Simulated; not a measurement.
# Ce2Ge2, PBE: a self-consistent calculation at fixed positions

Program: an electronic-structure code (development build), plane waves with its own PAW datasets. The cell is a known structure type with other elements put in, then strained and with its atoms displaced. It was generated, and needn't be a real material.

## Input

Lengths are in Å, energies in eV and positions fractional. Keys for the starting density, mixing and convergence are left out.

```yaml
crystal:
  lattice:
    - [4.311638, -0.148925, -0.15956]
    - [2.341475, -5.552254, -0.056669]
    - [0.292223, 0.033953, -8.077598]
  atoms:
    - { symbol: Ce, position: [0.068538, 0.694501, 0.773344] }
    - { symbol: Ce, position: [0.871268, 0.262585, 0.263538] }
    - { symbol: Ge, position: [0.476489, 0.112448, 0.740718] }
    - { symbol: Ge, position: [0.54764, 0.857734, 0.268212] }
kpoints:
  mp_grid: { grid: [5, 4, 3], shift: [0.0, 0.5, 0.5] }
magnetization:
  spin_polarized: false
scf:
  occupations: { method: fermi_dirac }
  lower_state_search: "off"
hamiltonian:
  pseudopotentials: { kind: paw }
  xc: pbe
basis:
  ecutwfc: 420
```

## Result

- Free energy: -21738.8085 eV per cell, -5434.7021 eV per atom (its zero depends on the PAW datasets)
- Energy extrapolated to zero smearing: -21738.4887 eV per cell
- Valence electrons: 52
- k-points at the start of the run: 30
- Spin: not polarised

Electrons near each atom are the smooth valence density's integral over a sphere (radii in Å: Ce 1.40, Ge 1.40). The spheres may overlap, only waves up to 11 Å⁻¹ are summed, and the values aren't ionic charges.

| Atom | Electrons |
|---|---|
| Ce 1 | 9.26 |
| Ce 2 | 9.21 |
| Ge 3 | 12.69 |
| Ge 4 | 12.66 |

Long-wave Fourier components of the smooth valence density, as the integral over the cell of the density times exp(-iG·r), in electrons:

| h k l | d, Å | Re | Im |
|---|---|---|---|
| 0 0 1 | 8.061 | -1.67 | 0.00 |
| 0 1 0 | 5.468 | 13.7 | 1.16 |
| 0 1 -1 | 4.551 | -4.04 | 1.37 |
| 0 1 1 | 4.500 | 0.79 | 0.74 |
| 1 1 0 | 4.095 | -13.9 | 1.40 |
| 0 0 2 | 4.030 | -35.3 | 4.34 |
| 1 0 0 | 3.908 | -11.2 | 3.61 |
| 1 1 1 | 3.752 | -21.2 | -2.22 |
| 1 0 1 | 3.619 | 13.5 | -0.16 |
| 1 1 -1 | 3.558 | 22.8 | 5.23 |
| 1 0 -1 | 3.422 | -8.61 | -1.70 |
| 0 1 -2 | 3.263 | -8.65 | -0.71 |
| 0 1 2 | 3.225 | -14.7 | -0.75 |
| 1 1 2 | 2.972 | 13.6 | -1.08 |

This state isn't known to be the ground state. Spin polarisation was switched off, and a magnetic state may lie much lower.
